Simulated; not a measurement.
# Rh8Sn4Nb3Pt, PBE: a self-consistent calculation at fixed positions

Program: an electronic-structure code (development build), plane waves with its own PAW datasets. The cell is a crystal's, with a point defect. It was generated, and needn't be a real material.

## Input

Lengths are in Å, energies in eV and positions fractional. Keys for the starting density, mixing and convergence are left out.

```yaml
crystal:
  lattice:
    - [6.037371, 0.153522, -0.034225]
    - [0.153522, 5.780072, -0.143155]
    - [-0.043435, -0.181679, 7.5428]
  atoms:
    - { symbol: Rh, position: [0.990596, 0.498793, 0.006728] }
    - { symbol: Rh, position: [0.006289, 0.508659, 0.513135] }
    - { symbol: Rh, position: [0.501039, 0.006924, 0.995135] }
    - { symbol: Rh, position: [0.501167, 0.998804, 0.487904] }
    - { symbol: Sn, position: [0.255406, 0.270901, 0.237251] }
    - { symbol: Sn, position: [0.274103, 0.72306, 0.750633] }
    - { symbol: Sn, position: [0.72416, 0.745664, 0.257434] }
    - { symbol: Sn, position: [0.756012, 0.235093, 0.759952] }
    - { symbol: Nb, position: [0.268722, 0.234176, 0.751429] }
    - { symbol: Nb, position: [0.232546, 0.733401, 0.256045] }
    - { symbol: Nb, position: [0.7702, 0.745133, 0.776803] }
    - { symbol: Pt, position: [0.743181, 0.266859, 0.254128] }
    - { symbol: Rh, position: [0.012031, 0.015864, 0.009717] }
    - { symbol: Rh, position: [0.491365, 0.540215, 0.495197] }
    - { symbol: Rh, position: [0.516481, 0.486386, 0.013413] }
    - { symbol: Rh, position: [0.998435, 0.997481, 0.508117] }
kpoints:
  mp_grid: { grid: [3, 3, 3], shift: [0.0, 0.0, 0.5] }
magnetization:
  spin_polarized: false
scf:
  occupations: { method: fermi_dirac, width: 0.1312 }
  lower_state_search: "off"
hamiltonian:
  pseudopotentials: { kind: paw }
  xc: pbe
basis:
  ecutwfc: 420
```

## Result

- Free energy: -101505.0572 eV per cell, -6344.0661 eV per atom (its zero depends on the PAW datasets)
- Energy extrapolated to zero smearing: -101504.7061 eV per cell
- Valence electrons: 249
- k-points at the start of the run: 14
- Spin: not polarised

Electrons near each atom are the smooth valence density's integral over a sphere (radii in Å: Rh 1.40, Sn 1.40, Nb 1.40, Pt 1.40). The spheres may overlap, only waves up to 11 Å⁻¹ are summed, and the values aren't ionic charges.

| Atom | Electrons |
|---|---|
| Rh 1 | 16.43 |
| Rh 2 | 16.32 |
| Rh 3 | 16.40 |
| Rh 4 | 16.35 |
| Sn 5 | 12.52 |
| Sn 6 | 12.55 |
| Sn 7 | 12.52 |
| Sn 8 | 12.53 |
| Nb 9 | 11.32 |
| Nb 10 | 11.42 |
| Nb 11 | 11.35 |
| Pt 12 | 17.04 |
| Rh 13 | 16.34 |
| Rh 14 | 16.47 |
| Rh 15 | 16.48 |
| Rh 16 | 16.27 |

Long-wave Fourier components of the smooth valence density, as its integral over the cell times exp(-iG·r), in electrons:

| h k l | d, Å | Re | Im |
|---|---|---|---|
| 0 0 1 | 7.536 | 2.42 | -7.13 |
| 1 0 0 | 6.031 | -3.05 | 5.17 |
| 0 1 0 | 5.769 | -4.30 | -3.48 |
| 1 0 -1 | 4.731 | -4.58 | -0.02 |
| 0 1 -1 | 4.692 | 4.17 | -12.7 |
| 1 0 1 | 4.687 | 5.15 | 6.32 |
| 0 1 1 | 4.478 | -5.04 | -3.89 |
| 1 1 0 | 4.281 | 4.54 | -1.20 |
| 1 -1 0 | 4.066 | -5.25 | 2.11 |
| 1 1 -1 | 3.792 | -0.55 | -0.34 |
| 0 0 2 | 3.768 | 23.8 | 0.29 |
| 1 1 1 | 3.656 | -3.12 | -2.10 |
| 1 -1 1 | 3.620 | 1.07 | -8.77 |
| 1 -1 -1 | 3.537 | 2.95 | -4.76 |

This state isn't known to be the ground state.
